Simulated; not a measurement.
# KScS2Se, PBE: a self-consistent calculation at fixed positions

Program: an electronic-structure code (development build), plane waves with its own PAW datasets. The cell is a crystal's, with a point defect. It was generated, and needn't be a real material.

## Input

Lengths are in Å, energies in eV and positions fractional. Keys for the starting density, mixing and convergence are left out.

```yaml
crystal:
  lattice:
    - [4.223516, -0.022663, -0.009051]
    - [-2.131385, 3.663174, 0.003234]
    - [-0.004111, -2.437392, 7.890533]
  atoms:
    - { symbol: K, position: [0.018473, 0.985962, 0.999237] }
    - { symbol: Sc, position: [0.497889, 0.988489, 0.498075] }
    - { symbol: S, position: [0.241673, 0.474225, 0.686] }
    - { symbol: S, position: [0.747551, 0.530114, 0.302824] }
    - { symbol: Se, position: [0.166042, 0.167433, 0.329969] }
kpoints:
  mp_grid: { grid: [5, 5, 3], shift: [0.5, 0.0, 0.5] }
magnetization:
  spin_polarized: false
scf:
  occupations: { method: fermi_dirac }
  lower_state_search: "off"
hamiltonian:
  pseudopotentials: { kind: paw }
  xc: pbe
basis:
  ecutwfc: 420
```

## Result

- Free energy: -10949.6629 eV per cell, -2189.9326 eV per atom (its zero depends on the PAW datasets)
- Energy extrapolated to zero smearing: -10949.6409 eV per cell
- Valence electrons: 48
- k-points at the start of the run: 38
- Spin: not polarised

Electrons near each atom are the smooth valence density's integral over a sphere (radii in Å: K 1.40, Sc 1.40, S 1.32, Se 1.40). The spheres may overlap, only waves up to 11 Å⁻¹ are summed, and the values aren't ionic charges.

| Atom | Electrons |
|---|---|
| K 1 | 7.92 |
| Sc 2 | 9.49 |
| S 3 | 5.25 |
| S 4 | 5.57 |
| Se 5 | 15.55 |

Long-wave Fourier components of the smooth valence density, as its integral over the cell times exp(-iG·r), in electrons:

| h k l | d, Å | Re | Im |
|---|---|---|---|
| 0 0 1 | 7.890 | -13.0 | -13.2 |
| 0 0 2 | 3.945 | 1.29 | 10.4 |
| 1 -1 0 | 3.632 | 11.8 | -0.56 |
| 0 1 -1 | 3.609 | 6.35 | 10.4 |
| 1 0 0 | 3.595 | 4.88 | -11.3 |
| 1 -1 1 | 3.505 | 0.48 | -12.5 |
| 0 1 0 | 3.489 | 12.1 | -9.24 |
| 1 0 -1 | 3.482 | 12.6 | 9.57 |
| 1 -1 -1 | 3.126 | 11.1 | 8.26 |
| 0 1 -2 | 3.109 | 5.30 | 0.81 |
| 1 0 1 | 3.094 | 5.68 | -0.30 |
| 1 -1 2 | 2.897 | -4.43 | 8.40 |
| 1 0 -2 | 2.891 | -8.75 | -0.20 |
| 0 1 1 | 2.890 | -9.39 | -0.26 |

This state isn't known to be the ground state.
